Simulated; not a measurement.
# Rb2Au6W, PBE: a self-consistent calculation at fixed positions

Program: an electronic-structure code (development build), plane waves with its own PAW datasets. The cell is a known structure type with other elements put in, at an estimated volume. It was generated, and needn't be a real material.

## Input

Lengths are in Å, energies in eV and positions fractional. Keys for the starting density, mixing and convergence are left out.

```yaml
crystal:
  lattice:
    - [0.0, 4.732199, 4.732199]
    - [4.732199, 0.0, 4.732199]
    - [4.732199, 4.732199, 0.0]
  atoms:
    - { symbol: Rb, position: [0.25, 0.25, 0.25] }
    - { symbol: Rb, position: [0.75, 0.75, 0.75] }
    - { symbol: Au, position: [0.75979, 0.24021, 0.24021] }
    - { symbol: Au, position: [0.24021, 0.75979, 0.24021] }
    - { symbol: Au, position: [0.24021, 0.75979, 0.75979] }
    - { symbol: Au, position: [0.75979, 0.24021, 0.75979] }
    - { symbol: Au, position: [0.24021, 0.24021, 0.75979] }
    - { symbol: Au, position: [0.75979, 0.75979, 0.24021] }
    - { symbol: W, position: [0.0, 0.0, 0.0] }
kpoints:
  mp_grid: { grid: [4, 4, 4], shift: [0.0, 0.0, 0.0] }
magnetization:
  spin_polarized: false
scf:
  occupations: { method: gaussian, width: 0.0115 }
  lower_state_search: "off"
hamiltonian:
  pseudopotentials: { kind: paw }
  xc: pbe
basis:
  ecutwfc: 420
```

## Result

- Free energy: -95807.7839 eV per cell, -10645.3093 eV per atom (its zero depends on the PAW datasets)
- Energy extrapolated to zero smearing: -95807.7839 eV per cell
- Valence electrons: 146
- k-points at the start of the run: 8
- Spin: not polarised

Electrons near each atom are the smooth valence density's integral over a sphere (radii in Å: Rb 1.40, Au 1.40, W 1.40). The spheres may overlap, only waves up to 11 Å⁻¹ are summed, and the values aren't ionic charges.

| Atom | Electrons |
|---|---|
| Rb 1 | 7.54 |
| Rb 2 | 7.54 |
| Au 3 | 18.02 |
| Au 4 | 18.02 |
| Au 5 | 18.02 |
| Au 6 | 18.02 |
| Au 7 | 18.02 |
| Au 8 | 18.02 |
| W 9 | 13.91 |

Long-wave Fourier components of the smooth valence density, as its integral over the cell times exp(-iG·r), in electrons:

| h k l | d, Å | Re | Im |
|---|---|---|---|
| 0 0 1 | 5.464 | 17.4 | 0.00 |
| 0 1 0 | 5.464 | 17.4 | 0.00 |
| 1 0 0 | 5.464 | 17.4 | 0.00 |
| 1 1 1 | 5.464 | 17.4 | 0.00 |
| 0 1 1 | 4.732 | 28.9 | 0.00 |
| 1 0 1 | 4.732 | 28.9 | 0.00 |
| 1 1 0 | 4.732 | 28.9 | 0.00 |
| 0 1 -1 | 3.346 | -7.62 | 0.00 |
| 1 0 -1 | 3.346 | -7.62 | 0.00 |
| 1 1 2 | 3.346 | -7.62 | 0.00 |
| 1 2 1 | 3.346 | -7.62 | 0.00 |
| 1 -1 0 | 3.346 | -7.62 | 0.00 |
| 2 1 1 | 3.346 | -7.62 | 0.00 |
| 0 1 2 | 2.854 | 5.46 | 0.00 |

This state isn't known to be the ground state.
